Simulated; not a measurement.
# Ce4In2Zn10, r2SCAN: a self-consistent calculation at fixed positions

Program: an electronic-structure code (development build), plane waves with its own PAW datasets. The cell is a known structure type with other elements put in, then strained and with its atoms displaced. It was generated, and needn't be a real material.

## Input

Lengths are in Å, energies in eV and positions fractional. Keys for the starting density, mixing and convergence are left out.

```yaml
crystal:
  lattice:
    - [4.526006, 0.000668, 0.076383]
    - [2.26177, -8.024469, -0.055463]
    - [-0.15437, -0.102492, -8.771292]
  atoms:
    - { symbol: Ce, position: [0.732181, 0.432733, 0.74714] }
    - { symbol: Ce, position: [0.218466, 0.619302, 0.245979] }
    - { symbol: Ce, position: [0.999819, 0.022839, 0.987428] }
    - { symbol: Ce, position: [0.05813, 0.960908, 0.524963] }
    - { symbol: In, position: [0.478363, 0.093266, 0.764845] }
    - { symbol: In, position: [0.570626, 0.899918, 0.276225] }
    - { symbol: Zn, position: [0.104049, 0.610984, 0.896958] }
    - { symbol: Zn, position: [0.789851, 0.353349, 0.37798] }
    - { symbol: Zn, position: [0.751583, 0.361014, 0.119544] }
    - { symbol: Zn, position: [0.202319, 0.61429, 0.623726] }
    - { symbol: Zn, position: [0.31546, 0.324403, 0.995441] }
    - { symbol: Zn, position: [0.649343, 0.693056, 0.469136] }
    - { symbol: Zn, position: [0.665069, 0.678928, 0.000325] }
    - { symbol: Zn, position: [0.344148, 0.292749, 0.519557] }
    - { symbol: Zn, position: [0.56981, 0.783945, 0.724583] }
    - { symbol: Zn, position: [0.392685, 0.226795, 0.236094] }
kpoints:
  mp_grid: { grid: [4, 3, 2], shift: [0.5, 0.0, 0.5] }
magnetization:
  spin_polarized: false
scf:
  occupations: { method: fermi_dirac }
  lower_state_search: standard
hamiltonian:
  pseudopotentials: { kind: paw }
  xc: r2scan
basis:
  ecutwfc: 500
```

## Result

- Free energy: -70841.3241 eV per cell, -4427.5828 eV per atom (its zero depends on the PAW datasets)
- Energy extrapolated to zero smearing: -70840.9484 eV per cell
- Valence electrons: 194
- k-points at the start of the run: 12
- Spin: not polarised

Electrons near each atom are the smooth valence density's integral over a sphere (radii in Å: Ce 1.40, In 1.40, Zn 1.40). The spheres may overlap, only waves up to 11 Å⁻¹ are summed, and the values aren't ionic charges.

| Atom | Electrons |
|---|---|
| Ce 1 | 9.41 |
| Ce 2 | 9.35 |
| Ce 3 | 9.25 |
| Ce 4 | 9.29 |
| In 5 | 11.78 |
| In 6 | 11.76 |
| Zn 7 | 11.69 |
| Zn 8 | 11.42 |
| Zn 9 | 11.61 |
| Zn 10 | 11.56 |
| Zn 11 | 11.62 |
| Zn 12 | 11.66 |
| Zn 13 | 11.52 |
| Zn 14 | 11.37 |
| Zn 15 | 11.60 |
| Zn 16 | 11.54 |

Long-wave Fourier components of the smooth valence density, as its integral over the cell times exp(-iG·r), in electrons:

| h k l | d, Å | Re | Im |
|---|---|---|---|
| 0 0 1 | 8.766 | -0.13 | 1.17 |
| 0 1 0 | 8.023 | -21.5 | 0.92 |
| 0 1 1 | 5.988 | -20.8 | -6.14 |
| 0 1 -1 | 5.851 | 11.3 | -6.66 |
| 0 0 2 | 4.383 | 3.99 | -0.06 |
| 1 1 0 | 4.355 | -18.1 | 2.48 |
| 1 0 0 | 4.354 | -27.9 | 1.65 |
| 0 2 0 | 4.012 | -23.0 | -0.41 |
| 1 0 -1 | 3.962 | -1.89 | -0.54 |
| 1 1 -1 | 3.942 | 1.72 | 8.96 |
| 0 1 2 | 3.885 | -14.9 | 1.67 |
| 1 1 1 | 3.859 | -6.72 | 0.42 |
| 1 0 1 | 3.839 | 14.7 | 4.72 |
| 0 1 -2 | 3.809 | -8.71 | -2.43 |

This state isn't known to be the ground state.
